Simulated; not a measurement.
# Zr2Se2Si2, PBE: a self-consistent calculation at fixed positions

Program: an electronic-structure code (development build), plane waves with its own PAW datasets. The cell is a known structure type with other elements put in, at an estimated volume. It was generated, and needn't be a real material.

## Input

Lengths are in Å, energies in eV and positions fractional. Keys for the starting density, mixing and convergence are left out.

```yaml
crystal:
  lattice:
    - [3.598163, 0.0, 0.0]
    - [0.0, 3.598163, 0.0]
    - [0.0, 0.0, 9.252808]
  atoms:
    - { symbol: Zr, position: [0.25, 0.25, 0.7238] }
    - { symbol: Zr, position: [0.75, 0.75, 0.2762] }
    - { symbol: Se, position: [0.25, 0.25, 0.1399] }
    - { symbol: Se, position: [0.75, 0.75, 0.8601] }
    - { symbol: Si, position: [0.75, 0.25, 0.5] }
    - { symbol: Si, position: [0.25, 0.75, 0.5] }
kpoints:
  mp_grid: { grid: [5, 5, 2], shift: [0.0, 0.0, 0.0] }
magnetization:
  spin_polarized: false
scf:
  occupations: { method: fermi_dirac }
  lower_state_search: "off"
hamiltonian:
  pseudopotentials: { kind: paw }
  xc: pbe
basis:
  ecutwfc: 420
```

## Result

- Free energy: -20583.7717 eV per cell, -3430.6286 eV per atom (its zero depends on the PAW datasets)
- Energy extrapolated to zero smearing: -20583.7537 eV per cell
- Valence electrons: 64
- k-points at the start of the run: 12
- Spin: not polarised

Electrons near each atom are the smooth valence density's integral over a sphere (radii in Å: Zr 1.40, Se 1.40, Si 1.40). The spheres may overlap, only waves up to 11 Å⁻¹ are summed, and the values aren't ionic charges.

| Atom | Electrons |
|---|---|
| Zr 1 | 10.03 |
| Zr 2 | 10.03 |
| Se 3 | 15.05 |
| Se 4 | 15.05 |
| Si 5 | 3.63 |
| Si 6 | 3.63 |

Long-wave Fourier components of the smooth valence density, as its integral over the cell times exp(-iG·r), in electrons:

| h k l | d, Å | Re | Im |
|---|---|---|---|
| 0 0 1 | 9.253 | 8.83 | 0.00 |
| 0 0 2 | 4.626 | -16.5 | 0.00 |
| 0 1 1 | 3.353 | -4.91 | 0.00 |
| 0 1 -1 | 3.353 | 4.91 | 0.00 |
| 1 0 1 | 3.353 | -4.91 | 0.00 |
| 1 0 -1 | 3.353 | 4.91 | 0.00 |
| 0 0 3 | 3.084 | -15.7 | 0.00 |
| 0 1 2 | 2.840 | -24.4 | 0.00 |
| 0 1 -2 | 2.840 | 24.4 | 0.00 |
| 1 0 2 | 2.840 | -24.4 | 0.00 |
| 1 0 -2 | 2.840 | 24.4 | 0.00 |
| 1 1 0 | 2.544 | -27.5 | 0.00 |
| 1 -1 0 | 2.544 | 27.5 | 0.00 |
| 1 1 1 | 2.453 | -11.4 | 0.00 |

This state isn't known to be the ground state.
